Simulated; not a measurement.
# Ru4C3, HSE06: a self-consistent calculation at fixed positions

Program: an electronic-structure code (development build), plane waves with its own PAW datasets. The cell is a known structure type with other elements put in, then strained and with its atoms displaced. It was generated, and needn't be a real material.

## Input

Lengths are in Å, energies in eV and positions fractional. Keys for the starting density, mixing and convergence are left out.

```yaml
crystal:
  lattice:
    - [3.277461, 0.028389, 0.00883]
    - [-1.614145, 2.800846, -0.014721]
    - [-1.608448, 0.894388, 8.452894]
  atoms:
    - { symbol: Ru, position: [0.084906, 0.865952, 0.378951] }
    - { symbol: Ru, position: [0.861587, 0.138289, 0.613901] }
    - { symbol: C, position: [0.228847, 0.812952, 0.644687] }
    - { symbol: C, position: [0.758935, 0.241767, 0.34868] }
    - { symbol: Ru, position: [0.264733, 0.687903, 0.870462] }
    - { symbol: Ru, position: [0.723805, 0.319699, 0.129941] }
    - { symbol: C, position: [0.972157, 0.99018, 0.998016] }
kpoints:
  mp_grid: { grid: [4, 4, 1], shift: [0, 0, 0] }
magnetization:
  spin_polarized: false
scf:
  occupations: { method: fermi_dirac }
hamiltonian:
  pseudopotentials: { kind: paw }
  xc: hse06
basis:
  ecutwfc: 420
```

## Result

The hybrid ran on the mesh above. Its free energy and density were then corrected to a 6×6×2 mesh, by adding the change that a PBE run showed between the two meshes.

- Free energy: -24270.3879 eV per cell, -3467.1983 eV per atom (its zero depends on the PAW datasets)
- Valence electrons: 76
- k-points at the start of the run: 10
- Spin: not polarised

Electrons near each atom are the smooth valence density's integral over a sphere (radii in Å: Ru 1.40, C 1.06). The spheres may overlap, only waves up to 11 Å⁻¹ are summed, and the values aren't ionic charges.

| Atom | Electrons |
|---|---|
| Ru 1 | 16.14 |
| Ru 2 | 16.09 |
| C 3 | 4.47 |
| C 4 | 4.58 |
| Ru 5 | 15.54 |
| Ru 6 | 15.63 |
| C 7 | 3.77 |

Long-wave Fourier components of the smooth valence density, as its integral over the cell times exp(-iG·r), in electrons:

| h k l | d, Å | Re | Im |
|---|---|---|---|
| 0 0 1 | 8.460 | -2.31 | -0.57 |
| 0 0 2 | 4.230 | 2.04 | 0.11 |
| 1 0 0 | 2.836 | 14.0 | 2.67 |
| 0 0 3 | 2.820 | 3.05 | 1.13 |
| 0 1 0 | 2.800 | 7.67 | 0.00 |
| 1 -1 -1 | 2.791 | 11.5 | 2.13 |
| 1 0 -1 | 2.784 | -18.5 | -0.61 |
| 1 -1 0 | 2.749 | -16.8 | -1.47 |
| 0 1 1 | 2.744 | -18.0 | 1.16 |
| 1 0 1 | 2.604 | -1.05 | -2.31 |
| 0 1 -1 | 2.580 | -5.67 | 0.02 |
| 1 -1 -2 | 2.562 | -2.91 | -1.10 |
| 1 0 -2 | 2.487 | -19.3 | -1.44 |
| 1 -1 1 | 2.468 | -20.9 | -2.13 |

This state isn't known to be the ground state.
